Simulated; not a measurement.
# Al2HgS4, HSE06: a self-consistent calculation at fixed positions

Program: an electronic-structure code (development build), plane waves with its own PAW datasets. The cell is strained, with displaced atoms. It was generated, and needn't be a real material.

## Input

Lengths are in Å, energies in eV and positions fractional. Keys for the starting density, mixing and convergence are left out.

```yaml
crystal:
  lattice:
    - [0.02228, 5.542039, 0.04783]
    - [5.523913, 0.02228, 0.024477]
    - [2.750216, 2.73745, -5.10609]
  atoms:
    - { symbol: Al, position: [0.496359, 0.493045, 0.000608] }
    - { symbol: Hg, position: [0.991714, 0.996016, 0.000196] }
    - { symbol: Al, position: [0.757015, 0.257508, 0.499027] }
    - { symbol: S, position: [0.389398, 0.416749, 0.728194] }
    - { symbol: S, position: [0.581896, 0.11891, 0.282597] }
    - { symbol: S, position: [0.873902, 0.857878, 0.7297] }
    - { symbol: S, position: [0.140298, 0.611574, 0.271745] }
kpoints:
  mp_grid: { grid: [2, 2, 2], shift: [0, 0, 0] }
magnetization:
  spin_polarized: false
scf:
  occupations: { method: fermi_dirac }
hamiltonian:
  pseudopotentials: { kind: paw }
  xc: hse06
basis:
  ecutwfc: 420
```

## Result

The hybrid ran on the mesh above. Its free energy and density were then corrected to a 4×4×4 mesh, by adding the change that a PBE run showed between the two meshes.

- Free energy: -18508.9038 eV per cell, -2644.1291 eV per atom (its zero depends on the PAW datasets)
- Valence electrons: 50
- k-points at the start of the run: 8
- Spin: not polarised

Electrons near each atom are the smooth valence density's integral over a sphere (radii in Å: Al 1.40, Hg 1.40, S 1.32). The spheres may overlap, only waves up to 11 Å⁻¹ are summed, and the values aren't ionic charges.

| Atom | Electrons |
|---|---|
| Al 1 | 2.33 |
| Hg 2 | 18.63 |
| Al 3 | 2.18 |
| S 4 | 5.41 |
| S 5 | 5.41 |
| S 6 | 5.42 |
| S 7 | 5.42 |

Long-wave Fourier components of the smooth valence density, as its integral over the cell times exp(-iG·r), in electrons:

| h k l | d, Å | Re | Im |
|---|---|---|---|
| 0 0 1 | 5.141 | 13.9 | 0.03 |
| 1 0 0 | 4.914 | 13.6 | 1.32 |
| 0 1 0 | 4.884 | 13.7 | 0.01 |
| 0 1 1 | 4.848 | 13.6 | 0.95 |
| 1 0 1 | 4.843 | 13.7 | 0.09 |
| 1 1 1 | 3.928 | 14.9 | 1.03 |
| 1 -1 0 | 3.897 | 14.9 | 0.45 |
| 1 1 0 | 3.149 | 13.8 | 12.2 |
| 1 -1 -1 | 3.114 | 14.4 | -10.6 |
| 1 -1 1 | 3.097 | 13.7 | 11.3 |
| 1 1 2 | 3.094 | 13.5 | -9.95 |
| 1 0 -1 | 2.938 | 13.0 | 0.00 |
| 0 1 -1 | 2.924 | 12.7 | 1.08 |
| 0 1 2 | 2.901 | 12.9 | -0.26 |

This state isn't known to be the ground state.
